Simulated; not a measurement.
# NbS, r2SCAN with spin-orbit coupling: a self-consistent calculation at fixed positions

Program: an electronic-structure code (development build), plane waves with its own PAW datasets. The cell is a crystal's, with a point defect. It was generated, and needn't be a real material.

## Input

Lengths are in Å, energies in eV and positions fractional. Keys for the starting density, mixing and convergence are left out.

```yaml
crystal:
  lattice:
    - [-0.043495, 2.525425, 2.54581]
    - [2.573984, 0.022804, 2.47951]
    - [2.599155, 2.484297, -0.002367]
  atoms:
    - { symbol: Nb, position: [0.530505, 0.492684, 0.515045], spin: 1, spin_axis: [0.7229, 0.69095, -0.00066] }
    - { symbol: S, position: [0.994919, 0.053858, 0.025604] }
kpoints:
  mp_grid: { grid: [6, 6, 6], shift: [0.0, 0.5, 0.5] }
magnetization:
  noncollinear: true
  spin_orbit: true
scf:
  occupations: { method: fermi_dirac, width: 0.1197 }
hamiltonian:
  pseudopotentials: { kind: paw_fr }
  xc: r2scan
basis:
  ecutwfc: 500
```

## Result

- Free energy: -5464.9662 eV per cell, -2732.4831 eV per atom (its zero depends on the PAW datasets)
- Energy extrapolated to zero smearing: -5464.9192 eV per cell
- Valence electrons: 19
- k-points at the start of the run: 216
- Spin: spinor wavefunctions, with every site's spin moment under 0.01 μB

Electrons near each atom are the smooth valence density's integral over a sphere (radii in Å: Nb 1.40, S 1.32). The spheres may overlap, only waves up to 11 Å⁻¹ are summed, and the values aren't ionic charges.

| Atom | Electrons |
|---|---|
| Nb 1 | 11.45 |
| S 2 | 5.81 |

Long-wave Fourier components of the smooth valence density, as the integral over the cell of the density times exp(-iG·r), in electrons:

| h k l | d, Å | Re | Im |
|---|---|---|---|
| 1 0 0 | 2.988 | -4.01 | 1.41 |
| 0 0 1 | 2.922 | -4.07 | 0.21 |
| 1 1 1 | 2.922 | -4.16 | 0.39 |
| 0 1 0 | 2.885 | -4.17 | -1.19 |
| 0 1 1 | 2.608 | 7.47 | -1.21 |
| 1 1 0 | 2.513 | 7.07 | -1.33 |
| 1 0 1 | 2.493 | 6.88 | -1.74 |
| 1 0 -1 | 1.834 | 3.58 | -0.20 |
| 1 -1 0 | 1.808 | 3.32 | -0.52 |
| 1 1 2 | 1.796 | 3.13 | -1.23 |
| 2 1 1 | 1.792 | 3.05 | -1.41 |
| 1 2 1 | 1.786 | 3.14 | -0.87 |
| 0 1 -1 | 1.748 | 3.07 | 0.32 |
| 1 -1 -1 | 1.579 | -2.05 | 0.28 |

This state isn't known to be the ground state.
